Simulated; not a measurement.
# Zn2Cr4F8, r2SCAN: a self-consistent calculation at fixed positions

Program: an electronic-structure code (development build), plane waves with its own PAW datasets. The cell is a slab in vacuum. It was generated, and needn't be a real material.

## Input

Lengths are in Å, energies in eV and positions fractional. Keys for the starting density, mixing and convergence are left out.

```yaml
crystal:
  lattice:
    - [5.966226, 0.0, 0.0]
    - [2.981661, -5.167609, 0.0]
    - [0.0, 0.0, 11.95227]
  atoms:
    - { symbol: Zn, position: [0.682239, 0.686714, 0.383305] }
    - { symbol: Zn, position: [0.687084, 0.690551, 0.076455] }
    - { symbol: Cr, position: [0.177844, 0.191578, 0.228551] }
    - { symbol: Cr, position: [0.185021, 0.686899, 0.226969] }
    - { symbol: Cr, position: [0.024064, 0.024294, 0.025992] }
    - { symbol: Cr, position: [0.68021, 0.19314, 0.230073] }
    - { symbol: F, position: [0.485809, 0.494534, 0.319813] }
    - { symbol: F, position: [0.879423, 0.29576, 0.136245] }
    - { symbol: F, position: [0.352217, 0.357663, 0.154378] }
    - { symbol: F, position: [0.299116, 0.880472, 0.136159] }
    - { symbol: F, position: [0.495231, 0.074895, 0.319951] }
    - { symbol: F, position: [0.873898, 0.887171, 0.138555] }
    - { symbol: F, position: [0.070152, 0.483764, 0.3207] }
    - { symbol: F, position: [0.021397, 0.016908, 0.305462] }
kpoints:
  mp_grid: { grid: [4, 4, 1], shift: [0.0, 0.0, 0.0] }
magnetization:
  spin_polarized: false
scf:
  occupations: { method: gaussian, width: 0.0823 }
  lower_state_search: "off"
hamiltonian:
  pseudopotentials: { kind: paw }
  xc: r2scan
basis:
  ecutwfc: 500
```

## Result

- Free energy: -26648.4496 eV per cell, -1903.4607 eV per atom (its zero depends on the PAW datasets)
- Energy extrapolated to zero smearing: -26648.4126 eV per cell
- Valence electrons: 136
- k-points at the start of the run: 10
- Spin: not polarised

Electrons near each atom are the smooth valence density's integral over a sphere (radii in Å: Zn 1.40, Cr 1.40, F 0.96). The spheres may overlap, only waves up to 11 Å⁻¹ are summed, and the values aren't ionic charges.

| Atom | Electrons |
|---|---|
| Zn 1 | 11.05 |
| Zn 2 | 11.11 |
| Cr 3 | 14.32 |
| Cr 4 | 14.29 |
| Cr 5 | 13.44 |
| Cr 6 | 14.38 |
| F 7 | 6.81 |
| F 8 | 6.88 |
| F 9 | 6.85 |
| F 10 | 6.87 |
| F 11 | 6.79 |
| F 12 | 6.86 |
| F 13 | 6.80 |
| F 14 | 6.83 |

Long-wave Fourier components of the smooth valence density, as its integral over the cell times exp(-iG·r), in electrons:

| h k l | d, Å | Re | Im |
|---|---|---|---|
| 0 0 1 | 11.952 | 26.5 | -102 |
| 0 0 2 | 5.976 | -39.4 | -18.1 |
| 1 0 0 | 5.168 | 10.9 | -0.19 |
| 0 1 0 | 5.168 | 10.6 | -0.85 |
| 1 1 0 | 5.167 | 10.3 | -4.76 |
| 1 0 1 | 4.743 | 8.59 | -5.05 |
| 1 0 -1 | 4.743 | 21.1 | 2.79 |
| 0 1 1 | 4.743 | 7.86 | -4.37 |
| 0 1 -1 | 4.743 | 21.7 | 2.47 |
| 1 1 1 | 4.742 | 18.1 | -11.0 |
| 1 1 -1 | 4.742 | 9.54 | 1.33 |
| 0 0 3 | 3.984 | 5.33 | 3.84 |
| 1 0 2 | 3.909 | -0.64 | 7.47 |
| 1 0 -2 | 3.909 | 6.98 | 28.2 |

This state isn't known to be the ground state.
